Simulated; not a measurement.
# Pd2Si2Nd, r2SCAN: a self-consistent calculation at fixed positions

Program: an electronic-structure code (development build), plane waves with its own PAW datasets. The cell is a known structure type with other elements put in, then strained and with its atoms displaced. It was generated, and needn't be a real material.

## Input

Lengths are in Å, energies in eV and positions fractional. Keys for the starting density, mixing and convergence are left out.

```yaml
crystal:
  lattice:
    - [0.031834, 4.178583, -0.010004]
    - [4.139683, 0.031834, 0.018505]
    - [2.063773, 2.117094, -4.958644]
  atoms:
    - { symbol: Pd, position: [0.750146, 0.256288, 0.485722] }
    - { symbol: Pd, position: [0.239428, 0.746634, 0.496159] }
    - { symbol: Si, position: [0.385059, 0.39434, 0.216079] }
    - { symbol: Si, position: [0.599356, 0.610205, 0.784223] }
    - { symbol: Nd, position: [0.000143, 0.964111, 0.007313] }
kpoints:
  mp_grid: { grid: [5, 5, 4], shift: [0.5, 0.5, 0.5] }
magnetization:
  spin_polarized: false
scf:
  occupations: { method: cold, width: 0.0173 }
hamiltonian:
  pseudopotentials: { kind: paw }
  xc: r2scan
basis:
  ecutwfc: 500
```

## Result

- Free energy: -22596.2975 eV per cell, -4519.2595 eV per atom (its zero depends on the PAW datasets)
- Energy extrapolated to zero smearing: -22596.2974 eV per cell
- Valence electrons: 58
- k-points at the start of the run: 50
- Spin: not polarised

Electrons near each atom are the smooth valence density's integral over a sphere (radii in Å: Pd 1.40, Si 1.40, Nd 1.40). The spheres may overlap, only waves up to 11 Å⁻¹ are summed, and the values aren't ionic charges.

| Atom | Electrons |
|---|---|
| Pd 1 | 17.51 |
| Pd 2 | 17.51 |
| Si 3 | 3.84 |
| Si 4 | 3.74 |
| Nd 5 | 11.54 |

Long-wave Fourier components of the smooth valence density, as its integral over the cell times exp(-iG·r), in electrons:

| h k l | d, Å | Re | Im |
|---|---|---|---|
| 0 0 1 | 4.963 | -19.0 | -2.21 |
| 1 0 1 | 3.858 | 5.54 | -0.56 |
| 1 0 0 | 3.844 | 6.47 | -0.13 |
| 0 1 0 | 3.833 | 4.49 | 1.98 |
| 0 1 1 | 3.808 | 5.32 | 1.57 |
| 1 1 1 | 2.963 | -14.7 | -0.66 |
| 1 -1 0 | 2.918 | -14.8 | -2.24 |
| 1 0 2 | 2.600 | 5.12 | -0.57 |
| 0 1 -1 | 2.596 | 6.87 | 1.33 |
| 1 0 -1 | 2.588 | 4.36 | 0.29 |
| 0 1 2 | 2.573 | 6.34 | 0.76 |
| 1 1 0 | 2.548 | 25.3 | 1.63 |
| 1 1 2 | 2.541 | 25.2 | 3.43 |
| 1 -1 1 | 2.526 | 24.9 | 0.62 |

This state isn't known to be the ground state.
